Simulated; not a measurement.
# Cu4Mg2, a composed functional: a self-consistent calculation at fixed positions

Program: an electronic-structure code (development build), plane waves with its own PAW datasets. The cell is strained, with displaced atoms. It was generated, and needn't be a real material.

## Input

Lengths are in Å, energies in eV and positions fractional. Keys for the starting density, mixing and convergence are left out.

```yaml
crystal:
  lattice:
    - [-0.071974, 3.470421, 3.47997]
    - [3.317677, 0.028696, 3.3793]
    - [3.330637, 3.382712, 0.015735]
  atoms:
    - { symbol: Cu, position: [0.659866, 0.571719, 0.591683] }
    - { symbol: Cu, position: [0.130684, 0.684203, 0.561112] }
    - { symbol: Cu, position: [0.646539, 0.572215, 0.156774] }
    - { symbol: Cu, position: [0.604958, 0.08961, 0.64398] }
    - { symbol: Mg, position: [0.988853, 0.050559, 0.028828] }
    - { symbol: Mg, position: [0.282763, 0.238966, 0.231999] }
kpoints:
  mp_grid: { grid: [5, 5, 5], shift: [0.0, 0.0, 0.0] }
magnetization:
  spin_polarized: false
scf:
  occupations: { method: fermi_dirac, width: 0.0994 }
  lower_state_search: "off"
hamiltonian:
  pseudopotentials: { kind: paw }
  xc:
    exchange: { pbe: { weight: 1.0, kappa: 0.734, mu: 0.2549 } }
    correlation: { pbe: { weight: 1.0, beta: 0.0783 } }
basis:
  ecutwfc: 420
```

## Result

- Free energy: -30397.3923 eV per cell, -5066.2320 eV per atom (its zero depends on the PAW datasets)
- Energy extrapolated to zero smearing: -30397.3425 eV per cell
- Valence electrons: 96
- k-points at the start of the run: 63
- Spin: not polarised

Electrons near each atom are the smooth valence density's integral over a sphere (radii in Å: Cu 1.40, Mg 1.40). The spheres may overlap, only waves up to 11 Å⁻¹ are summed, and the values aren't ionic charges.

| Atom | Electrons |
|---|---|
| Cu 1 | 19.08 |
| Cu 2 | 18.93 |
| Cu 3 | 19.17 |
| Cu 4 | 18.98 |
| Mg 5 | 9.31 |
| Mg 6 | 9.17 |

Long-wave Fourier components of the smooth valence density, as its integral over the cell times exp(-iG·r), in electrons:

| h k l | d, Å | Re | Im |
|---|---|---|---|
| 1 0 0 | 4.023 | -13.9 | 17.4 |
| 1 1 1 | 3.911 | -16.8 | -17.3 |
| 0 0 1 | 3.888 | -20.8 | 4.70 |
| 0 1 0 | 3.869 | -13.7 | 9.80 |
| 1 1 0 | 3.420 | 5.50 | -2.63 |
| 1 0 1 | 3.410 | -0.52 | -2.02 |
| 0 1 1 | 3.359 | 3.99 | -2.97 |
| 2 1 1 | 2.457 | 11.4 | -1.83 |
| 1 0 -1 | 2.426 | 12.0 | 2.02 |
| 1 -1 0 | 2.413 | 9.50 | -15.0 |
| 0 1 -1 | 2.375 | 11.3 | -19.3 |
| 1 1 2 | 2.373 | 12.5 | -0.66 |
| 1 2 1 | 2.367 | 13.3 | -18.0 |
| 2 1 0 | 2.095 | 32.1 | 13.5 |

This state isn't known to be the ground state.
